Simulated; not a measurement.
# PrCuGa3, a composed functional: a self-consistent calculation at fixed positions

Program: an electronic-structure code (development build), plane waves with its own PAW datasets. The cell is a slab in vacuum. It was generated, and needn't be a real material.

## Input

Lengths are in Å, energies in eV and positions fractional. Keys for the starting density, mixing and convergence are left out.

```yaml
crystal:
  lattice:
    - [4.11918, 0.0, 0.0]
    - [-0.005625, 4.1021, 0.0]
    - [0.0, 0.0, 20.84936371]
  atoms:
    - { symbol: Pr, position: [0.532748, 0.614358, 0.5923137] }
    - { symbol: Cu, position: [0.516037, 0.591187, 0.4076863] }
    - { symbol: Ga, position: [0.037672, 0.529198, 0.45812853] }
    - { symbol: Ga, position: [0.645652, 0.06905, 0.46789892] }
    - { symbol: Ga, position: [0.119084, 0.164209, 0.54379286] }
kpoints:
  mp_grid: { grid: [5, 5, 1], shift: [0.0, 0.5, 0.0] }
magnetization:
  spin_polarized: false
scf:
  occupations: { method: fermi_dirac }
  lower_state_search: "off"
hamiltonian:
  pseudopotentials: { kind: paw }
  xc: { exchange: pbe, correlation: lda }
efield:
  axis: 3
  dipole_correction: true
basis:
  ecutwfc: 420
```

## Result

- Free energy: -25109.8857 eV per cell, -5021.9771 eV per atom (its zero depends on the PAW datasets)
- Energy extrapolated to zero smearing: -25109.6083 eV per cell
- Valence electrons: 71
- k-points at the start of the run: 13
- Spin: not polarised

Electrons near each atom are the smooth valence density's integral over a sphere (radii in Å: Pr 1.40, Cu 1.40, Ga 1.40). The spheres may overlap, only waves up to 11 Å⁻¹ are summed, and the values aren't ionic charges.

| Atom | Electrons |
|---|---|
| Pr 1 | 10.47 |
| Cu 2 | 18.56 |
| Ga 3 | 12.32 |
| Ga 4 | 12.22 |
| Ga 5 | 12.34 |

Long-wave Fourier components of the smooth valence density, as its integral over the cell times exp(-iG·r), in electrons:

| h k l | d, Å | Re | Im |
|---|---|---|---|
| 0 0 1 | 20.849 | -63.9 | -5.84 |
| 0 0 2 | 10.425 | 45.2 | 10.7 |
| 0 0 3 | 6.950 | -21.7 | -13.5 |
| 0 0 4 | 5.212 | 0.36 | 13.4 |
| 0 0 5 | 4.170 | 13.6 | -10.6 |
| 1 0 0 | 4.119 | -12.3 | 1.83 |
| 0 1 0 | 4.102 | -14.9 | 2.38 |
| 1 0 1 | 4.041 | 11.9 | 3.93 |
| 1 0 -1 | 4.041 | 5.90 | -6.93 |
| 0 1 1 | 4.025 | 15.9 | 6.03 |
| 0 1 -1 | 4.025 | 7.60 | -7.00 |
| 1 0 2 | 3.831 | -5.89 | -8.64 |
| 1 0 -2 | 3.831 | 5.63 | 9.98 |
| 0 1 2 | 3.817 | -10.7 | -15.7 |

This state isn't known to be the ground state.
